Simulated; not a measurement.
# SeP2Cl6, HSE06: a self-consistent calculation at fixed positions

Program: an electronic-structure code (development build), plane waves with its own PAW datasets. The cell is a known structure type with other elements put in, then strained and with its atoms displaced. It was generated, and needn't be a real material.

## Input

Lengths are in Å, energies in eV and positions fractional. Keys for the starting density, mixing and convergence are left out.

```yaml
crystal:
  lattice:
    - [0.184506, 4.529532, 4.369185]
    - [4.830616, 0.061302, 4.492388]
    - [4.920715, 4.742834, -0.028797]
  atoms:
    - { symbol: Se, position: [0.941723, 0.995569, 0.030143] }
    - { symbol: P, position: [0.265289, 0.257484, 0.212741] }
    - { symbol: P, position: [0.783083, 0.706833, 0.745435] }
    - { symbol: Cl, position: [0.772297, 0.299815, 0.201519] }
    - { symbol: Cl, position: [0.207398, 0.782949, 0.259829] }
    - { symbol: Cl, position: [0.225193, 0.762569, 0.747522] }
    - { symbol: Cl, position: [0.742931, 0.205822, 0.76909] }
    - { symbol: Cl, position: [0.194157, 0.241504, 0.717853] }
    - { symbol: Cl, position: [0.792469, 0.740051, 0.213103] }
kpoints:
  mp_grid: { grid: [2, 2, 2], shift: [0, 0, 0] }
magnetization:
  spin_polarized: false
scf:
  occupations: { method: fermi_dirac }
hamiltonian:
  pseudopotentials: { kind: paw }
  xc: hse06
basis:
  ecutwfc: 420
```

## Result

The hybrid ran on the mesh above. Its free energy and density were then corrected to a 4×4×4 mesh, by adding the change that a PBE run showed between the two meshes.

- Free energy: -13453.0928 eV per cell, -1494.7881 eV per atom (its zero depends on the PAW datasets)
- Valence electrons: 68
- k-points at the start of the run: 8
- Spin: not polarised

Electrons near each atom are the smooth valence density's integral over a sphere (radii in Å: Se 1.40, P 1.39, Cl 1.28). The spheres may overlap, only waves up to 11 Å⁻¹ are summed, and the values aren't ionic charges.

| Atom | Electrons |
|---|---|
| Se 1 | 16.02 |
| P 2 | 3.60 |
| P 3 | 3.59 |
| Cl 4 | 6.16 |
| Cl 5 | 6.22 |
| Cl 6 | 6.13 |
| Cl 7 | 6.30 |
| Cl 8 | 6.26 |
| Cl 9 | 6.67 |

Long-wave Fourier components of the smooth valence density, as its integral over the cell times exp(-iG·r), in electrons:

| h k l | d, Å | Re | Im |
|---|---|---|---|
| 0 0 1 | 5.441 | 16.3 | -2.10 |
| 1 1 1 | 5.389 | 14.0 | 3.65 |
| 0 1 0 | 5.312 | 13.9 | 0.55 |
| 1 0 0 | 5.119 | 19.1 | 4.91 |
| 0 1 1 | 4.776 | 16.9 | -0.96 |
| 1 0 1 | 4.598 | 16.4 | 6.05 |
| 1 1 0 | 4.443 | 16.0 | 4.29 |
| 1 1 2 | 3.415 | 5.77 | 3.87 |
| 1 2 1 | 3.289 | 7.29 | 3.29 |
| 0 1 -1 | 3.251 | 6.48 | 0.10 |
| 1 -1 0 | 3.219 | 6.57 | 0.27 |
| 1 0 -1 | 3.218 | 6.06 | 9.07 |
| 2 1 1 | 3.141 | 6.79 | 1.56 |
| 1 2 2 | 2.906 | 10.5 | 1.03 |

This state isn't known to be the ground state.
